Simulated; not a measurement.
# Ni4S4Tl2, r2SCAN: a self-consistent calculation at fixed positions

Program: an electronic-structure code (development build), plane waves with its own PAW datasets. The cell is a crystal's, with a point defect. It was generated, and needn't be a real material.

## Input

Lengths are in Å, energies in eV and positions fractional. Keys for the starting density, mixing and convergence are left out.

```yaml
crystal:
  lattice:
    - [0.022994, 7.611524, -0.057959]
    - [3.840184, 0.011497, -0.009665]
    - [1.942114, 1.957426, -6.416337]
  atoms:
    - { symbol: Ni, position: [0.359423, 0.26602, 0.537672], spin: 2.0 }
    - { symbol: Ni, position: [0.860764, 0.264388, 0.474237], spin: 2.0 }
    - { symbol: Ni, position: [0.10908, 0.72874, 0.479027], spin: 2.0 }
    - { symbol: S, position: [0.657067, 0.79024, 0.50108] }
    - { symbol: S, position: [0.212111, 0.352208, 0.27181] }
    - { symbol: S, position: [0.692588, 0.448801, 0.282781] }
    - { symbol: S, position: [0.295137, 0.724398, 0.722147] }
    - { symbol: Ni, position: [0.794852, 0.587504, 0.703846], spin: 2.0 }
    - { symbol: Tl, position: [0.988113, 0.037224, 0.041707] }
    - { symbol: Tl, position: [0.490945, 0.063071, 0.979066] }
kpoints:
  mp_grid: { grid: [3, 5, 3], shift: [0.0, 0.5, 0.5] }
magnetization:
  spin_polarized: true
scf:
  occupations: { method: fermi_dirac }
hamiltonian:
  pseudopotentials: { kind: paw }
  xc: r2scan
total_charge: 1
basis:
  ecutwfc: 500
```

## Result

- Free energy: -49930.0774 eV per cell, -4993.0077 eV per atom (its zero depends on the PAW datasets)
- Energy extrapolated to zero smearing: -49929.9816 eV per cell
- Valence electrons: 121
- k-points at the start of the run: 23
- Spin: collinear
- Total spin moment of the cell: about 3.0 μB

Electrons near each atom are the smooth valence density's integral over a sphere (radii in Å: Ni 1.38, S 1.32, Tl 1.40). The spheres may overlap, only waves up to 11 Å⁻¹ are summed, and the values aren't ionic charges. The spin moments are the program's own, from other spheres that don't overlap.

| Atom | Electrons | Spin moment, μB |
|---|---|---|
| Ni 1 | 17.61 | 1.04 |
| Ni 2 | 17.91 | 0.35 |
| Ni 3 | 17.45 | 1.04 |
| S 4 | 5.58 | -0.04 |
| S 5 | 5.31 | 0.15 |
| S 6 | 5.44 | 0.03 |
| S 7 | 5.38 | 0.15 |
| Ni 8 | 17.84 | 0.16 |
| Tl 9 | 11.15 | 0.00 |
| Tl 10 | 11.11 | 0.00 |

Long-wave Fourier components of the smooth valence density, as its integral over the cell times exp(-iG·r), in electrons:

| h k l | d, Å | Re | Im |
|---|---|---|---|
| 1 0 0 | 7.265 | 13.1 | 4.76 |
| 0 0 1 | 6.396 | -40.1 | 8.85 |
| 1 0 1 | 5.722 | -18.5 | -3.97 |
| 1 0 -1 | 4.217 | -4.05 | 8.17 |
| 0 1 1 | 3.683 | 12.3 | -4.53 |
| 0 1 0 | 3.673 | -6.60 | -9.33 |
| 2 0 1 | 3.663 | 9.15 | -21.9 |
| 2 0 0 | 3.632 | -8.41 | 19.5 |
| 1 1 1 | 3.411 | 3.40 | -20.4 |
| 1 -1 0 | 3.391 | -4.80 | -21.4 |
| 1 0 2 | 3.315 | 7.28 | -12.0 |
| 0 0 2 | 3.198 | 35.6 | -7.02 |
| 1 1 0 | 3.175 | -3.28 | 1.48 |
| 1 -1 -1 | 3.172 | -6.25 | 7.65 |

This state isn't known to be the ground state.
